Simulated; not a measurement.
# Pb2Ti2O6, PBE +U: a self-consistent calculation at fixed positions

Program: an electronic-structure code (development build), plane waves with its own PAW datasets. The cell matches entry 2107526 of the Crystallography Open Database, at 1.049 times its volume per atom.

## Input

Lengths are in Å, energies in eV and positions fractional. Keys for the starting density, mixing and convergence are left out.

```yaml
crystal:
  lattice:
    - [4.00690525, 4.00690525, 0.0]
    - [4.00690525, -4.00690525, 0.0]
    - [0.0, 0.0, 4.10505843]
  atoms:
    - { symbol: Pb, position: [0.0, 0.0, 0.0] }
    - { symbol: Pb, position: [0.5, 0.5, 0.0] }
    - { symbol: Ti, position: [0.0, 0.5, 0.525] }
    - { symbol: Ti, position: [0.5, 0.0, 0.525] }
    - { symbol: O, position: [0.0, 0.5, 0.072] }
    - { symbol: O, position: [0.5, 0.0, 0.072] }
    - { symbol: O, position: [0.25, 0.25, 0.572] }
    - { symbol: O, position: [0.75, 0.75, 0.572] }
    - { symbol: O, position: [0.25, 0.75, 0.572] }
    - { symbol: O, position: [0.75, 0.25, 0.572] }
kpoints:
  mp_grid: { grid: [3, 3, 5], shift: [0.0, 0.0, 0.5] }
magnetization:
  spin_polarized: false
scf:
  occupations: { method: fermi_dirac }
hamiltonian:
  pseudopotentials: { kind: paw }
  xc: pbe
  hubbard:
    projectors: all-electron-ortho-atomic
    sites: [{ species: Ti, l: d, u_eff: 5.53 }]
basis:
  ecutwfc: 420
```

## Result

- Free energy: -32215.5015 eV per cell, -3221.5502 eV per atom (its zero depends on the PAW datasets)
- Energy extrapolated to zero smearing: -32215.5015 eV per cell
- Valence electrons: 88
- k-points at the start of the run: 9
- Spin: not polarised

Electrons near each atom are the smooth valence density's integral over a sphere (radii in Å: Pb 1.40, Ti 1.40, O 0.95). The spheres may overlap, only waves up to 11 Å⁻¹ are summed, and the values aren't ionic charges.

| Atom | Electrons |
|---|---|
| Pb 1 | 11.77 |
| Pb 2 | 11.77 |
| Ti 3 | 11.50 |
| Ti 4 | 11.50 |
| O 5 | 5.68 |
| O 6 | 5.68 |
| O 7 | 5.69 |
| O 8 | 5.69 |
| O 9 | 5.69 |
| O 10 | 5.69 |

Eigenvalues of the Hubbard occupation matrices (for one spin):

- Ti 3 3d: 0.14 0.16 0.16 0.28 0.29
- Ti 4 3d: 0.14 0.16 0.16 0.28 0.29

Long-wave Fourier components of the smooth valence density, as its integral over the cell times exp(-iG·r), in electrons:

| h k l | d, Å | Re | Im |
|---|---|---|---|
| 0 0 1 | 4.105 | -7.30 | 7.17 |
| 1 1 0 | 4.007 | -8.51 | 0.00 |
| 1 -1 0 | 4.007 | -8.51 | 0.00 |
| 1 1 1 | 2.867 | 19.7 | 1.73 |
| 1 1 -1 | 2.867 | 19.7 | -1.73 |
| 1 -1 1 | 2.867 | 19.7 | 1.73 |
| 1 -1 -1 | 2.867 | 19.7 | -1.73 |
| 0 2 0 | 2.833 | 18.7 | 0.00 |
| 2 0 0 | 2.833 | 18.7 | 0.00 |
| 0 2 1 | 2.332 | 19.6 | -7.94 |
| 0 2 -1 | 2.332 | 19.6 | 7.94 |
| 2 0 1 | 2.332 | 19.6 | -7.94 |
| 2 0 -1 | 2.332 | 19.6 | 7.94 |
| 0 0 2 | 2.053 | 29.9 | -17.9 |

This state isn't known to be the ground state.
